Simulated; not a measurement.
# K2O4I2Sb2, r2SCAN: a self-consistent calculation at fixed positions

Program: an electronic-structure code (development build), plane waves with its own PAW datasets. The cell is a known structure type with other elements put in, at an estimated volume. It was generated, and needn't be a real material.

## Input

Lengths are in Å, energies in eV and positions fractional. Keys for the starting density, mixing and convergence are left out.

```yaml
crystal:
  lattice:
    - [6.145806, 0.0, 0.0]
    - [3.072903, -6.721088, 0.0]
    - [0.0, 0.0, -5.793806]
  atoms:
    - { symbol: K, position: [0.8711, 0.2578, 0.75] }
    - { symbol: K, position: [0.1289, 0.7422, 0.25] }
    - { symbol: O, position: [0.2839, 0.0, 0.0] }
    - { symbol: O, position: [0.7161, 0.0, 0.5] }
    - { symbol: O, position: [0.7161, 0.0, 0.0] }
    - { symbol: O, position: [0.2839, 0.0, 0.5] }
    - { symbol: I, position: [0.2468, 0.5064, 0.75] }
    - { symbol: I, position: [0.7532, 0.4936, 0.25] }
    - { symbol: Sb, position: [0.5694, 0.8612, 0.75] }
    - { symbol: Sb, position: [0.4306, 0.1388, 0.25] }
kpoints:
  mp_grid: { grid: [3, 3, 3], shift: [0.0, 0.5, 0.5] }
magnetization:
  spin_polarized: false
scf:
  occupations: { method: fermi_dirac }
  lower_state_search: "off"
hamiltonian:
  pseudopotentials: { kind: paw }
  xc: r2scan
basis:
  ecutwfc: 500
```

## Result

- Free energy: -33414.5925 eV per cell, -3341.4593 eV per atom (its zero depends on the PAW datasets)
- Energy extrapolated to zero smearing: -33414.4794 eV per cell
- Valence electrons: 106
- k-points at the start of the run: 8
- Spin: not polarised

Electrons near each atom are the smooth valence density's integral over a sphere (radii in Å: K 1.40, O 0.95, I 1.40, Sb 1.40). The spheres may overlap, only waves up to 11 Å⁻¹ are summed, and the values aren't ionic charges.

| Atom | Electrons |
|---|---|
| K 1 | 7.85 |
| K 2 | 7.85 |
| O 3 | 5.57 |
| O 4 | 5.57 |
| O 5 | 5.57 |
| O 6 | 5.57 |
| I 7 | 15.10 |
| I 8 | 15.10 |
| Sb 9 | 12.88 |
| Sb 10 | 12.88 |

Long-wave Fourier components of the smooth valence density, as its integral over the cell times exp(-iG·r), in electrons:

| h k l | d, Å | Re | Im |
|---|---|---|---|
| 0 1 0 | 6.721 | 8.78 | 0.00 |
| 1 0 0 | 5.589 | -16.2 | 0.00 |
| 1 1 0 | 5.589 | -16.2 | 0.00 |
| 0 1 1 | 4.388 | -4.81 | 0.00 |
| 0 1 -1 | 4.388 | 4.81 | 0.00 |
| 1 0 1 | 4.023 | 6.95 | 0.00 |
| 1 0 -1 | 4.023 | -6.95 | 0.00 |
| 1 1 1 | 4.023 | -6.95 | 0.00 |
| 1 1 -1 | 4.023 | 6.95 | 0.00 |
| 1 2 0 | 3.621 | -19.5 | 0.00 |
| 1 -1 0 | 3.621 | -19.5 | 0.00 |
| 0 2 0 | 3.361 | 26.9 | 0.00 |
| 2 1 0 | 3.073 | 32.2 | 0.00 |
| 1 2 1 | 3.070 | 44.5 | 0.00 |

This state isn't known to be the ground state.
